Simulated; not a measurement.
# La2NiO4, r2SCAN +U: a self-consistent calculation at fixed positions

Program: an electronic-structure code (development build), plane waves with its own PAW datasets. The cell matches entry 2002186 of the Crystallography Open Database, at 1.032 times its volume per atom.

## Input

Lengths are in Å, energies in eV and positions fractional. Keys for the starting density, mixing and convergence are left out.

```yaml
crystal:
  lattice:
    - [-1.9584439, 1.9584439, 6.40839628]
    - [1.9584439, -1.9584439, 6.40839628]
    - [1.9584439, 1.9584439, -6.40839628]
  atoms:
    - { symbol: La, position: [0.3625, 0.3625, 0.0] }
    - { symbol: La, position: [0.6375, 0.6375, 0.0] }
    - { symbol: Ni, position: [0.0, 0.0, 0.0] }
    - { symbol: O, position: [0.5, 0.0, 0.5] }
    - { symbol: O, position: [0.0, 0.5, 0.5] }
    - { symbol: O, position: [0.1797, 0.1797, 0.0] }
    - { symbol: O, position: [0.8203, 0.8203, 0.0] }
kpoints:
  mp_grid: { grid: [5, 5, 6], shift: [0.0, 0.0, 0.0] }
magnetization:
  spin_polarized: true
scf:
  occupations: { method: fermi_dirac }
hamiltonian:
  pseudopotentials: { kind: paw }
  xc: r2scan
  hubbard:
    projectors: all-electron-ortho-atomic
    sites: [{ species: Ni, l: d, u_eff: 1.56 }]
basis:
  ecutwfc: 500
```

## Result

- Free energy: -20658.7424 eV per cell, -2951.2489 eV per atom (its zero depends on the PAW datasets)
- Energy extrapolated to zero smearing: -20658.7404 eV per cell
- Valence electrons: 64
- k-points at the start of the run: 48
- Spin: collinear
- Total spin moment of the cell: about 2.0 μB

Electrons near each atom are the smooth valence density's integral over a sphere (radii in Å: La 1.40, Ni 1.38, O 0.95). The spheres may overlap, only waves up to 11 Å⁻¹ are summed, and the values aren't ionic charges. The spin moments are the program's own, from other spheres that don't overlap.

| Atom | Electrons | Spin moment, μB |
|---|---|---|
| La 1 | 8.14 | 0.00 |
| La 2 | 8.14 | 0.00 |
| Ni 3 | 17.97 | 1.65 |
| O 4 | 5.78 | 0.08 |
| O 5 | 5.78 | 0.08 |
| O 6 | 5.63 | 0.05 |
| O 7 | 5.63 | 0.05 |

Eigenvalues of the Hubbard occupation matrices (spin up; spin down):

- Ni 3 3d: 0.99 0.99 0.99 0.99 0.99; 0.14 0.19 0.99 0.99 0.99

Long-wave Fourier components of the smooth valence density, as its integral over the cell times exp(-iG·r), in electrons:

| h k l | d, Å | Re | Im |
|---|---|---|---|
| 1 1 -1 | 6.408 | 18.2 | 0.00 |
| 1 0 -1 | 3.746 | 11.9 | 0.00 |
| 0 1 0 | 3.746 | 11.9 | 0.00 |
| 0 1 -1 | 3.746 | 11.9 | 0.00 |
| 1 0 0 | 3.746 | 11.9 | 0.00 |
| 2 2 -2 | 3.204 | 13.1 | 0.00 |
| 2 1 -2 | 2.887 | 11.0 | 0.00 |
| 1 2 -2 | 2.887 | 11.0 | 0.00 |
| 1 2 -1 | 2.887 | 11.0 | 0.00 |
| 2 1 -1 | 2.887 | 11.0 | 0.00 |
| 0 0 1 | 2.770 | 20.0 | 0.00 |
| 1 -1 0 | 2.770 | 20.0 | 0.00 |
| 0 2 -1 | 2.542 | -1.77 | 0.00 |
| 1 1 -2 | 2.542 | -1.77 | 0.00 |

This state isn't known to be the ground state.
